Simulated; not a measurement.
# Cs3HF6, PBE: a self-consistent calculation at fixed positions

Program: an electronic-structure code (development build), plane waves with its own PAW datasets. The cell is a known structure type with other elements put in, at an estimated volume. It was generated, and needn't be a real material.

## Input

Lengths are in Å, energies in eV and positions fractional. Keys for the starting density, mixing and convergence are left out.

```yaml
crystal:
  lattice:
    - [0.0, 4.558254, 4.558254]
    - [4.558254, 0.0, 4.558254]
    - [4.558254, 4.558254, 0.0]
  atoms:
    - { symbol: Cs, position: [0.25, 0.25, 0.25] }
    - { symbol: Cs, position: [0.75, 0.75, 0.75] }
    - { symbol: Cs, position: [0.0, 0.0, 0.0] }
    - { symbol: H, position: [0.5, 0.5, 0.5] }
    - { symbol: F, position: [0.3076, 0.6924, 0.3076] }
    - { symbol: F, position: [0.3076, 0.6924, 0.6924] }
    - { symbol: F, position: [0.6924, 0.3076, 0.6924] }
    - { symbol: F, position: [0.6924, 0.3076, 0.3076] }
    - { symbol: F, position: [0.3076, 0.3076, 0.6924] }
    - { symbol: F, position: [0.6924, 0.6924, 0.3076] }
kpoints:
  mp_grid: { grid: [4, 4, 4], shift: [0.0, 0.0, 0.0] }
magnetization:
  spin_polarized: false
scf:
  occupations: { method: gaussian, width: 0.0787 }
  lower_state_search: "off"
hamiltonian:
  pseudopotentials: { kind: paw }
  xc: pbe
basis:
  ecutwfc: 420
```

## Result

- Free energy: -21876.9063 eV per cell, -2187.6906 eV per atom (its zero depends on the PAW datasets)
- Energy extrapolated to zero smearing: -21876.8560 eV per cell
- Valence electrons: 70
- k-points at the start of the run: 8
- Spin: not polarised

Electrons near each atom are the smooth valence density's integral over a sphere (radii in Å: Cs 1.40, H 0.66, F 0.96). The spheres may overlap, only waves up to 11 Å⁻¹ are summed, and the values aren't ionic charges.

| Atom | Electrons |
|---|---|
| Cs 1 | 6.69 |
| Cs 2 | 6.69 |
| Cs 3 | 6.71 |
| H 4 | 0.31 |
| F 5 | 6.55 |
| F 6 | 6.55 |
| F 7 | 6.55 |
| F 8 | 6.55 |
| F 9 | 6.55 |
| F 10 | 6.55 |

Long-wave Fourier components of the smooth valence density, as its integral over the cell times exp(-iG·r), in electrons:

| h k l | d, Å | Re | Im |
|---|---|---|---|
| 0 0 1 | 5.263 | -8.59 | 0.00 |
| 0 1 0 | 5.263 | -8.59 | 0.00 |
| 1 0 0 | 5.263 | -8.59 | 0.00 |
| 1 1 1 | 5.263 | -8.59 | 0.00 |
| 0 1 1 | 4.558 | 11.2 | 0.00 |
| 1 0 1 | 4.558 | 11.2 | 0.00 |
| 1 1 0 | 4.558 | 11.2 | 0.00 |
| 0 1 -1 | 3.223 | 5.00 | 0.00 |
| 1 0 -1 | 3.223 | 5.00 | 0.00 |
| 1 1 2 | 3.223 | 5.00 | 0.00 |
| 1 2 1 | 3.223 | 5.00 | 0.00 |
| 1 -1 0 | 3.223 | 5.00 | 0.00 |
| 2 1 1 | 3.223 | 5.00 | 0.00 |
| 0 1 2 | 2.749 | 4.01 | 0.00 |

This state isn't known to be the ground state.
